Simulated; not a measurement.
# SSm, r2SCAN with spin-orbit coupling: a self-consistent calculation at fixed positions

Program: an electronic-structure code (development build), plane waves with its own PAW datasets. The cell is a known structure type with other elements put in, then strained and with its atoms displaced. It was generated, and needn't be a real material.

## Input

Lengths are in Å, energies in eV and positions fractional. Keys for the starting density, mixing and convergence are left out.

```yaml
crystal:
  lattice:
    - [-0.020906, 2.730546, 2.747024]
    - [2.836462, -0.069703, 2.795821]
    - [2.803692, 2.746573, -0.036932]
  atoms:
    - { symbol: S, position: [0.502342, 0.443927, 0.521844] }
    - { symbol: Sm, position: [0.011881, 0.037799, 0.943064], spin: 5, spin_axis: [-0.0054, 0.70497, 0.70922] }
kpoints:
  mp_grid: { grid: [6, 6, 6], shift: [0.0, 0.0, 0.5] }
magnetization:
  noncollinear: true
  spin_orbit: true
scf:
  occupations: { method: gaussian, width: 0.056 }
hamiltonian:
  pseudopotentials: { kind: paw_fr }
  xc: r2scan
basis:
  ecutwfc: 500
```

## Result

- Free energy: -9150.6103 eV per cell, -4575.3051 eV per atom (its zero depends on the PAW datasets)
- Energy extrapolated to zero smearing: -9150.6096 eV per cell
- Valence electrons: 22
- k-points at the start of the run: 216
- Spin: spinor wavefunctions
- Total spin moment of the cell: about (0.0, 4.2, 4.2) μB

Electrons near each atom are the smooth valence density's integral over a sphere (radii in Å: S 1.32, Sm 1.40). The spheres may overlap, only waves up to 11 Å⁻¹ are summed, and the values aren't ionic charges. The spin moments are the program's own, under a smooth weight round each atom that overlaps its neighbours', so an atom can show some of a neighbour's spin and they needn't add up to the total.

| Atom | Electrons | Spin moment (x, y, z), μB |
|---|---|---|
| S 1 | 5.61 | 0.00, 0.01, 0.01 |
| Sm 2 | 13.93 | -0.03, 3.75, 3.77 |

Long-wave Fourier components of the smooth valence density, as its integral over the cell times exp(-iG·r), in electrons:

| h k l | d, Å | Re | Im |
|---|---|---|---|
| 0 1 0 | 3.289 | 6.34 | -3.35 |
| 0 0 1 | 3.238 | 5.78 | 3.74 |
| 1 0 0 | 3.212 | 6.29 | -0.65 |
| 1 1 1 | 3.181 | 6.34 | -0.18 |
| 0 1 1 | 2.830 | 10.6 | 1.52 |
| 1 1 0 | 2.789 | 10.0 | -1.69 |
| 1 0 1 | 2.772 | 10.1 | 1.89 |
| 1 -1 0 | 2.000 | 5.84 | 0.53 |
| 0 1 -1 | 1.997 | 4.95 | -2.50 |
| 1 2 1 | 1.990 | 5.68 | -0.55 |
| 1 0 -1 | 1.983 | 5.37 | -2.02 |
| 1 1 2 | 1.962 | 5.31 | 1.99 |
| 2 1 1 | 1.937 | 5.48 | -0.02 |
| 0 2 1 | 1.717 | 3.61 | -0.60 |

This state isn't known to be the ground state. An open f shell has many self-consistent states, and a run often ends in a higher one.
